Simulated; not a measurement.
# Li2O8P2Rh2, a composed functional: a self-consistent calculation at fixed positions

Program: an electronic-structure code (development build), plane waves with its own PAW datasets. The cell is a known structure type with other elements put in, at an estimated volume. It was generated, and needn't be a real material.

## Input

Lengths are in Å, energies in eV and positions fractional. Keys for the starting density, mixing and convergence are left out.

```yaml
crystal:
  lattice:
    - [2.751878, 4.174143, 0.0]
    - [2.751878, -4.174143, 0.0]
    - [0.0, 0.0, -6.290695]
  atoms:
    - { symbol: Li, position: [0.675, 0.325, 0.75] }
    - { symbol: Li, position: [0.325, 0.675, 0.25] }
    - { symbol: O, position: [0.246, 0.754, 0.956] }
    - { symbol: O, position: [0.754, 0.246, 0.456] }
    - { symbol: O, position: [0.754, 0.246, 0.044] }
    - { symbol: O, position: [0.246, 0.754, 0.544] }
    - { symbol: P, position: [0.3504, 0.6496, 0.75] }
    - { symbol: P, position: [0.6496, 0.3504, 0.25] }
    - { symbol: O, position: [0.693, 0.761, 0.75] }
    - { symbol: O, position: [0.307, 0.239, 0.25] }
    - { symbol: O, position: [0.761, 0.693, 0.25] }
    - { symbol: O, position: [0.239, 0.307, 0.75] }
    - { symbol: Rh, position: [0.0, 0.0, 0.0] }
    - { symbol: Rh, position: [0.0, 0.0, 0.5] }
kpoints:
  mp_grid: { grid: [4, 4, 3], shift: [0.0, 0.0, 0.5] }
magnetization:
  spin_polarized: false
scf:
  occupations: { method: methfessel_paxton, width: 0.0333 }
  lower_state_search: "off"
hamiltonian:
  pseudopotentials: { kind: paw }
  xc: { exchange: r2scan, correlation: pbesol }
basis:
  ecutwfc: 500
```

## Result

- Free energy: -19344.8865 eV per cell, -1381.7776 eV per atom (its zero depends on the PAW datasets)
- Energy extrapolated to zero smearing: -19344.8852 eV per cell
- Valence electrons: 98
- k-points at the start of the run: 14
- Spin: not polarised

Electrons near each atom are the smooth valence density's integral over a sphere (radii in Å: Li 1.40, O 0.95, P 1.39, Rh 1.40). The spheres may overlap, only waves up to 11 Å⁻¹ are summed, and the values aren't ionic charges.

| Atom | Electrons |
|---|---|
| Li 1 | 3.22 |
| Li 2 | 3.22 |
| O 3 | 5.94 |
| O 4 | 5.94 |
| O 5 | 5.94 |
| O 6 | 5.94 |
| P 7 | 9.14 |
| P 8 | 9.14 |
| O 9 | 5.91 |
| O 10 | 5.91 |
| O 11 | 5.91 |
| O 12 | 5.91 |
| Rh 13 | 16.18 |
| Rh 14 | 16.18 |

Long-wave Fourier components of the smooth valence density, as its integral over the cell times exp(-iG·r), in electrons:

| h k l | d, Å | Re | Im |
|---|---|---|---|
| 0 1 0 | 4.595 | 19.3 | 0.00 |
| 1 0 0 | 4.595 | 19.3 | 0.00 |
| 1 -1 0 | 4.174 | 20.1 | 0.00 |
| 0 1 1 | 3.711 | -6.00 | 0.00 |
| 0 1 -1 | 3.711 | 6.00 | 0.00 |
| 1 0 1 | 3.711 | 6.00 | 0.00 |
| 1 0 -1 | 3.711 | -6.00 | 0.00 |
| 1 -1 1 | 3.478 | -8.31 | 0.00 |
| 1 -1 -1 | 3.478 | 8.31 | 0.00 |
| 0 0 2 | 3.145 | 12.5 | 0.00 |
| 1 1 0 | 2.752 | 26.4 | 0.00 |
| 0 1 2 | 2.595 | 24.2 | 0.00 |
| 0 1 -2 | 2.595 | 24.2 | 0.00 |
| 1 0 2 | 2.595 | 24.2 | 0.00 |

This state isn't known to be the ground state.
